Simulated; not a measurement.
# NaBr6YK2, revPBE0: a self-consistent calculation at fixed positions

Program: an electronic-structure code (development build), plane waves with its own PAW datasets. The cell is a known structure type with other elements put in, at an estimated volume. It was generated, and needn't be a real material.

## Input

Lengths are in Å, energies in eV and positions fractional. Keys for the starting density, mixing and convergence are left out.

```yaml
crystal:
  lattice:
    - [0.0, 5.615572, 5.615572]
    - [5.615572, 0.0, 5.615572]
    - [5.615572, 5.615572, 0.0]
  atoms:
    - { symbol: Na, position: [0.5, 0.5, 0.5] }
    - { symbol: Br, position: [0.7554, 0.2446, 0.2446] }
    - { symbol: Br, position: [0.2446, 0.7554, 0.2446] }
    - { symbol: Br, position: [0.2446, 0.7554, 0.7554] }
    - { symbol: Br, position: [0.7554, 0.2446, 0.7554] }
    - { symbol: Br, position: [0.2446, 0.2446, 0.7554] }
    - { symbol: Br, position: [0.7554, 0.7554, 0.2446] }
    - { symbol: "Y", position: [0.0, 0.0, 0.0] }
    - { symbol: K, position: [0.25, 0.25, 0.25] }
    - { symbol: K, position: [0.75, 0.75, 0.75] }
kpoints:
  mp_grid: { grid: [2, 2, 2], shift: [0, 0, 0] }
magnetization:
  spin_polarized: false
scf:
  occupations: { method: fermi_dirac }
hamiltonian:
  pseudopotentials: { kind: paw }
  xc: revpbe0
basis:
  ecutwfc: 420
```

## Result

The hybrid ran on the mesh above. Its free energy and density were then corrected to a 3×3×3 mesh, by adding the change that a revPBE run showed between the two meshes.

- Free energy: -25173.9053 eV per cell, -2517.3905 eV per atom (its zero depends on the PAW datasets)
- Valence electrons: 80
- k-points at the start of the run: 3
- Spin: not polarised

Electrons near each atom are the smooth valence density's integral over a sphere (radii in Å: Na 1.40, Br 1.40, Y 1.40, K 1.40). The spheres may overlap, only waves up to 11 Å⁻¹ are summed, and the values aren't ionic charges.

| Atom | Electrons |
|---|---|
| Na 1 | 8.26 |
| Br 2 | 6.16 |
| Br 3 | 6.16 |
| Br 4 | 6.16 |
| Br 5 | 6.16 |
| Br 6 | 6.16 |
| Br 7 | 6.16 |
| Y 8 | 8.79 |
| K 9 | 7.76 |
| K 10 | 7.76 |

Long-wave Fourier components of the smooth valence density, as its integral over the cell times exp(-iG·r), in electrons:

| h k l | d, Å | Re | Im |
|---|---|---|---|
| 0 0 1 | 6.484 | 1.93 | 0.00 |
| 0 1 0 | 6.484 | 1.93 | 0.00 |
| 1 0 0 | 6.484 | 1.93 | 0.00 |
| 1 1 1 | 6.484 | 1.93 | 0.00 |
| 0 1 1 | 5.616 | 13.0 | 0.00 |
| 1 0 1 | 5.616 | 13.0 | 0.00 |
| 1 1 0 | 5.616 | 13.0 | 0.00 |
| 0 1 -1 | 3.971 | 17.6 | 0.00 |
| 1 0 -1 | 3.971 | 17.6 | 0.00 |
| 1 1 2 | 3.971 | 17.6 | 0.00 |
| 1 2 1 | 3.971 | 17.6 | 0.00 |
| 1 -1 0 | 3.971 | 17.6 | 0.00 |
| 2 1 1 | 3.971 | 17.6 | 0.00 |
| 0 1 2 | 3.386 | -1.33 | 0.00 |

This state isn't known to be the ground state.
